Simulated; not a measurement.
# In2Ag2Se4, r2SCAN0: a self-consistent calculation at fixed positions

Program: an electronic-structure code (development build), plane waves with its own PAW datasets. The cell is a known structure type with other elements put in, then strained and with its atoms displaced. It was generated, and needn't be a real material.

## Input

Lengths are in Å, energies in eV and positions fractional. Keys for the starting density, mixing and convergence are left out.

```yaml
crystal:
  lattice:
    - [-0.099075, 5.987342, -0.01205]
    - [5.91022, -0.099075, 0.071674]
    - [2.833874, 2.956187, -5.94337]
  atoms:
    - { symbol: In, position: [0.509708, 0.488716, 0.992663] }
    - { symbol: In, position: [0.262838, 0.754349, 0.505417] }
    - { symbol: Ag, position: [0.013873, 0.005569, 0.987539] }
    - { symbol: Ag, position: [0.743207, 0.25833, 0.514329] }
    - { symbol: Se, position: [0.373898, 0.361043, 0.737099] }
    - { symbol: Se, position: [0.675962, 0.126626, 0.246128] }
    - { symbol: Se, position: [0.874228, 0.900034, 0.747267] }
    - { symbol: Se, position: [0.085325, 0.601366, 0.243631] }
kpoints:
  mp_grid: { grid: [2, 2, 2], shift: [0, 0, 0] }
magnetization:
  spin_polarized: false
scf:
  occupations: { method: cold, width: 0.1643 }
hamiltonian:
  pseudopotentials: { kind: paw }
  xc: r2scan0
basis:
  ecutwfc: 500
```

## Result

The hybrid ran on the mesh above. Its free energy and density were then corrected to a 4×4×3 mesh, by adding the change that an r2SCAN run showed between the two meshes.

- Free energy: -48342.9746 eV per cell, -6042.8718 eV per atom (its zero depends on the PAW datasets)
- Valence electrons: 128
- k-points at the start of the run: 8
- Spin: not polarised

Electrons near each atom are the smooth valence density's integral over a sphere (radii in Å: In 1.40, Ag 1.40, Se 1.40). The spheres may overlap, only waves up to 11 Å⁻¹ are summed, and the values aren't ionic charges.

| Atom | Electrons |
|---|---|
| In 1 | 11.32 |
| In 2 | 11.31 |
| Ag 3 | 18.33 |
| Ag 4 | 18.41 |
| Se 5 | 15.27 |
| Se 6 | 15.13 |
| Se 7 | 15.17 |
| Se 8 | 15.14 |

Long-wave Fourier components of the smooth valence density, as the integral over the cell of the density times exp(-iG·r), in electrons:

| h k l | d, Å | Re | Im |
|---|---|---|---|
| 0 0 1 | 5.972 | -0.47 | 3.64 |
| 1 0 1 | 5.358 | 12.7 | -11.1 |
| 0 1 0 | 5.346 | 6.31 | -11.4 |
| 1 0 0 | 5.343 | 10.2 | 10.6 |
| 0 1 1 | 5.245 | 8.86 | 9.96 |
| 1 -1 0 | 4.276 | 0.46 | 0.73 |
| 1 1 1 | 4.136 | -1.32 | 3.76 |
| 1 -1 1 | 3.510 | 44.4 | 46.2 |
| 1 -1 -1 | 3.444 | 40.5 | -47.3 |
| 1 1 0 | 3.423 | 44.0 | 42.9 |
| 1 1 2 | 3.377 | 47.1 | -47.3 |
| 0 1 -1 | 3.339 | 4.57 | 1.29 |
| 1 0 2 | 3.320 | 0.28 | 2.12 |
| 1 0 -1 | 3.310 | 3.90 | -1.53 |

This state isn't known to be the ground state.
